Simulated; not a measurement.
# Ni6S6Tl3, a composed functional: a self-consistent calculation at fixed positions

Program: an electronic-structure code (development build), plane waves with its own PAW datasets. The cell is a slab in vacuum. It was generated, and needn't be a real material.

## Input

Lengths are in Å, energies in eV and positions fractional. Keys for the starting density, mixing and convergence are left out.

```yaml
crystal:
  lattice:
    - [6.746037, 0.0, 0.0]
    - [1.02209, -3.745273, 0.0]
    - [0.0, 0.0, 27.20637298]
  atoms:
    - { symbol: Ni, position: [0.395072, 0.283433, 0.39455814] }
    - { symbol: Ni, position: [0.23655, 0.381087, 0.53920756] }
    - { symbol: Ni, position: [0.084094, 0.514027, 0.67255344] }
    - { symbol: Ni, position: [0.464055, 0.814297, 0.32698772] }
    - { symbol: Ni, position: [0.347012, 0.816353, 0.46288544] }
    - { symbol: Ni, position: [0.189734, 0.982697, 0.59942133] }
    - { symbol: S, position: [0.285427, 0.345668, 0.3124268] }
    - { symbol: S, position: [0.102782, 0.437313, 0.44805174] }
    - { symbol: S, position: [0.953665, 0.541964, 0.58914997] }
    - { symbol: S, position: [0.590352, 0.695592, 0.41232676] }
    - { symbol: S, position: [0.41399, 0.80078, 0.55464997] }
    - { symbol: S, position: [0.30916, 0.860338, 0.6875732] }
    - { symbol: Tl, position: [0.947061, 0.008949, 0.36691638] }
    - { symbol: Tl, position: [0.758565, 0.125032, 0.49778955] }
    - { symbol: Tl, position: [0.645607, 0.239564, 0.63440963] }
kpoints:
  mp_grid: { grid: [3, 5, 1], shift: [0.0, 0.5, 0.0] }
magnetization:
  spin_polarized: false
scf:
  occupations: { method: fermi_dirac, width: 0.0106 }
  lower_state_search: "off"
hamiltonian:
  pseudopotentials: { kind: paw }
  xc: { exchange: b88, correlation: lyp }
efield:
  axis: 3
  dipole_correction: true
  amplitude: 0.179
basis:
  ecutwfc: 420
```

## Result

- Free energy: -74946.6468 eV per cell, -4996.4431 eV per atom (its zero depends on the PAW datasets)
- Energy extrapolated to zero smearing: -74946.6409 eV per cell
- Valence electrons: 183
- k-points at the start of the run: 8
- Spin: not polarised

Electrons near each atom are the smooth valence density's integral over a sphere (radii in Å: Ni 1.38, S 1.32, Tl 1.40). The spheres may overlap, only waves up to 11 Å⁻¹ are summed, and the values aren't ionic charges.

| Atom | Electrons |
|---|---|
| Ni 1 | 17.65 |
| Ni 2 | 17.71 |
| Ni 3 | 17.24 |
| Ni 4 | 17.51 |
| Ni 5 | 17.64 |
| Ni 6 | 18.02 |
| S 7 | 5.32 |
| S 8 | 5.26 |
| S 9 | 5.35 |
| S 10 | 5.49 |
| S 11 | 5.74 |
| S 12 | 5.14 |
| Tl 13 | 11.18 |
| Tl 14 | 11.19 |
| Tl 15 | 11.19 |

Long-wave Fourier components of the smooth valence density, as its integral over the cell times exp(-iG·r), in electrons:

| h k l | d, Å | Re | Im |
|---|---|---|---|
| 0 0 1 | 27.206 | -136 | -0.35 |
| 0 0 2 | 13.603 | 37.0 | 0.09 |
| 0 0 3 | 9.069 | 33.3 | 0.78 |
| 0 0 4 | 6.802 | -35.7 | -1.71 |
| 1 0 0 | 6.508 | -15.5 | -56.4 |
| 1 0 1 | 6.330 | 16.4 | 72.3 |
| 1 0 -1 | 6.330 | 7.50 | 12.1 |
| 1 0 2 | 5.871 | -11.3 | -47.9 |
| 1 0 -2 | 5.871 | 1.43 | 20.6 |
| 0 0 5 | 5.441 | 0.08 | 2.08 |
| 1 0 3 | 5.287 | 6.54 | 9.57 |
| 1 0 -3 | 5.287 | -5.20 | -17.8 |
| 1 0 4 | 4.702 | -6.09 | 10.1 |
| 1 0 -4 | 4.702 | 4.50 | -2.32 |

This state isn't known to be the ground state.
